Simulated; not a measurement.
# Pd3Lu, r2SCAN with spin-orbit coupling: a self-consistent calculation at fixed positions

Program: an electronic-structure code (development build), plane waves with its own PAW datasets. The cell is a known structure type with other elements put in, then strained and with its atoms displaced. It was generated, and needn't be a real material.

## Input

Lengths are in Å, energies in eV and positions fractional. Keys for the starting density, mixing and convergence are left out.

```yaml
crystal:
  lattice:
    - [3.830684, -0.003673, 0.029408]
    - [-0.003673, 3.819235, -0.117791]
    - [0.029408, -0.117791, 3.976626]
  atoms:
    - { symbol: Pd, position: [0.001927, 0.509298, 0.505029] }
    - { symbol: Pd, position: [0.503881, 0.001334, 0.507209] }
    - { symbol: Pd, position: [0.49106, 0.495666, 0.016267] }
    - { symbol: Lu, position: [0.012417, 0.002237, 0.994952] }
kpoints:
  mp_grid: { grid: [5, 5, 5], shift: [0.0, 0.5, 0.0] }
magnetization:
  noncollinear: true
  spin_orbit: true
scf:
  occupations: { method: fermi_dirac, width: 0.1189 }
hamiltonian:
  pseudopotentials: { kind: paw_fr }
  xc: r2scan
basis:
  ecutwfc: 500
```

## Result

- Free energy: -35657.2818 eV per cell, -8914.3205 eV per atom (its zero depends on the PAW datasets)
- Energy extrapolated to zero smearing: -35657.2444 eV per cell
- Valence electrons: 79
- k-points at the start of the run: 63
- Spin: spinor wavefunctions, with every site's spin moment under 0.01 μB

Electrons near each atom are the smooth valence density's integral over a sphere (radii in Å: Pd 1.40, Lu 1.40). The spheres may overlap, only waves up to 11 Å⁻¹ are summed, and the values aren't ionic charges.

| Atom | Electrons |
|---|---|
| Pd 1 | 17.66 |
| Pd 2 | 17.67 |
| Pd 3 | 17.69 |
| Lu 4 | 23.34 |

Long-wave Fourier components of the smooth valence density, as the integral over the cell of the density times exp(-iG·r), in electrons:

| h k l | d, Å | Re | Im |
|---|---|---|---|
| 0 0 1 | 3.971 | 5.75 | 0.29 |
| 1 0 0 | 3.830 | 5.74 | -2.13 |
| 0 1 0 | 3.814 | 5.80 | 0.04 |
| 0 1 -1 | 2.838 | 5.58 | -2.92 |
| 1 0 1 | 2.778 | 5.45 | -0.55 |
| 1 0 -1 | 2.736 | 5.49 | -3.48 |
| 1 -1 0 | 2.704 | 5.43 | -1.05 |
| 1 1 0 | 2.701 | 5.38 | 0.51 |
| 0 1 1 | 2.671 | 5.43 | 0.69 |
| 1 -1 1 | 2.293 | 40.9 | -1.52 |
| 1 1 -1 | 2.268 | 40.2 | -0.34 |
| 1 1 1 | 2.201 | 39.0 | -2.51 |
| 1 -1 -1 | 2.182 | 38.6 | 0.70 |
| 0 0 2 | 1.985 | 34.2 | -1.83 |

This state isn't known to be the ground state.
